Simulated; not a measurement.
# Cu4O8Cr4, PBE +U: a self-consistent calculation at fixed positions

Program: an electronic-structure code (development build), plane waves with its own PAW datasets. The cell is strained, with displaced atoms. It was generated, and needn't be a real material.

## Input

Lengths are in Å, energies in eV and positions fractional. Keys for the starting density, mixing and convergence are left out.

```yaml
crystal:
  lattice:
    - [4.625335, 2.56559, -0.052587]
    - [-2.915983, 4.840934, 0.039447]
    - [2.93046, -1.561624, 5.824458]
  atoms:
    - { symbol: Cu, position: [0.00323, 0.010197, 0.016462], spin: 1.0 }
    - { symbol: Cu, position: [0.010717, 0.502792, 0.017767], spin: -1.0 }
    - { symbol: Cu, position: [0.492144, 0.247489, 0.993046], spin: 1.0 }
    - { symbol: Cu, position: [0.504098, 0.757663, 0.009413], spin: -1.0 }
    - { symbol: O, position: [0.411815, 0.406375, 0.328309], spin: 0.0 }
    - { symbol: O, position: [0.409363, 0.924626, 0.332412], spin: 0.0 }
    - { symbol: O, position: [0.870379, 0.172613, 0.336806], spin: 0.0 }
    - { symbol: O, position: [0.890784, 0.685919, 0.327999], spin: 0.0 }
    - { symbol: O, position: [0.096893, 0.337103, 0.666276], spin: 0.0 }
    - { symbol: O, position: [0.080837, 0.842474, 0.683615], spin: 0.0 }
    - { symbol: O, position: [0.600224, 0.096338, 0.678308], spin: 0.0 }
    - { symbol: O, position: [0.605214, 0.594833, 0.696813], spin: 0.0 }
    - { symbol: Cr, position: [0.993707, 0.994514, 0.509241], spin: 3.0 }
    - { symbol: Cr, position: [0.009623, 0.495775, 0.495075], spin: -3.0 }
    - { symbol: Cr, position: [0.506174, 0.255295, 0.504933], spin: 3.0 }
    - { symbol: Cr, position: [0.526179, 0.768642, 0.517224], spin: -3.0 }
kpoints:
  mp_grid: { grid: [4, 4, 3], shift: [0.5, 0.0, 0.0] }
magnetization:
  spin_polarized: true
scf:
  occupations: { method: fermi_dirac, width: 0.0148 }
hamiltonian:
  pseudopotentials: { kind: paw }
  xc: pbe
  hubbard:
    projectors: all-electron-ortho-atomic
    sites:
      - { species: Cr, l: d, u_eff: 3.46 }
      - { species: Cu, l: d, u_eff: 1.39 }
basis:
  ecutwfc: 420
```

## Result

- Free energy: -44543.2707 eV per cell, -2783.9544 eV per atom (its zero depends on the PAW datasets)
- Energy extrapolated to zero smearing: -44543.2707 eV per cell
- Valence electrons: 180
- k-points at the start of the run: 24
- Spin: collinear
- Total spin moment of the cell: about 0.0 μB

Electrons near each atom are the smooth valence density's integral over a sphere (radii in Å: Cu 1.40, O 0.95, Cr 1.40). The spheres may overlap, only waves up to 11 Å⁻¹ are summed, and the values aren't ionic charges. The spin moments are the program's own, from other spheres that don't overlap.

| Atom | Electrons | Spin moment, μB |
|---|---|---|
| Cu 1 | 18.69 | 0.00 |
| Cu 2 | 18.67 | 0.00 |
| Cu 3 | 18.76 | 0.01 |
| Cu 4 | 18.89 | 0.00 |
| O 5 | 5.75 | 0.03 |
| O 6 | 5.77 | -0.01 |
| O 7 | 5.81 | -0.02 |
| O 8 | 5.85 | 0.03 |
| O 9 | 5.78 | -0.01 |
| O 10 | 5.77 | 0.03 |
| O 11 | 5.87 | -0.03 |
| O 12 | 5.78 | 0.03 |
| Cr 13 | 14.44 | 2.25 |
| Cr 14 | 14.17 | -2.32 |
| Cr 15 | 14.59 | 2.30 |
| Cr 16 | 14.23 | -2.24 |

Long-wave Fourier components of the smooth valence density, as its integral over the cell times exp(-iG·r), in electrons:

| h k l | d, Å | Re | Im |
|---|---|---|---|
| 0 0 1 | 5.861 | 0.60 | -1.23 |
| 0 1 0 | 5.114 | 2.89 | -1.30 |
| 1 0 0 | 5.089 | -0.63 | 2.63 |
| 0 1 -1 | 5.062 | -1.00 | -0.39 |
| 1 0 1 | 4.491 | -0.58 | -7.77 |
| 1 -1 1 | 3.895 | 0.94 | 2.34 |
| 1 1 0 | 3.768 | -4.68 | 3.03 |
| 1 -1 0 | 3.465 | 1.12 | 1.48 |
| 1 0 -1 | 3.412 | -0.63 | -1.27 |
| 1 1 -1 | 3.345 | 0.37 | -3.20 |
| 0 1 1 | 3.233 | -0.26 | 1.00 |
| 0 1 -2 | 3.194 | -1.92 | -0.75 |
| 1 -1 2 | 3.060 | 4.75 | 2.11 |
| 1 1 1 | 3.019 | 0.51 | -1.26 |

This state isn't known to be the ground state.
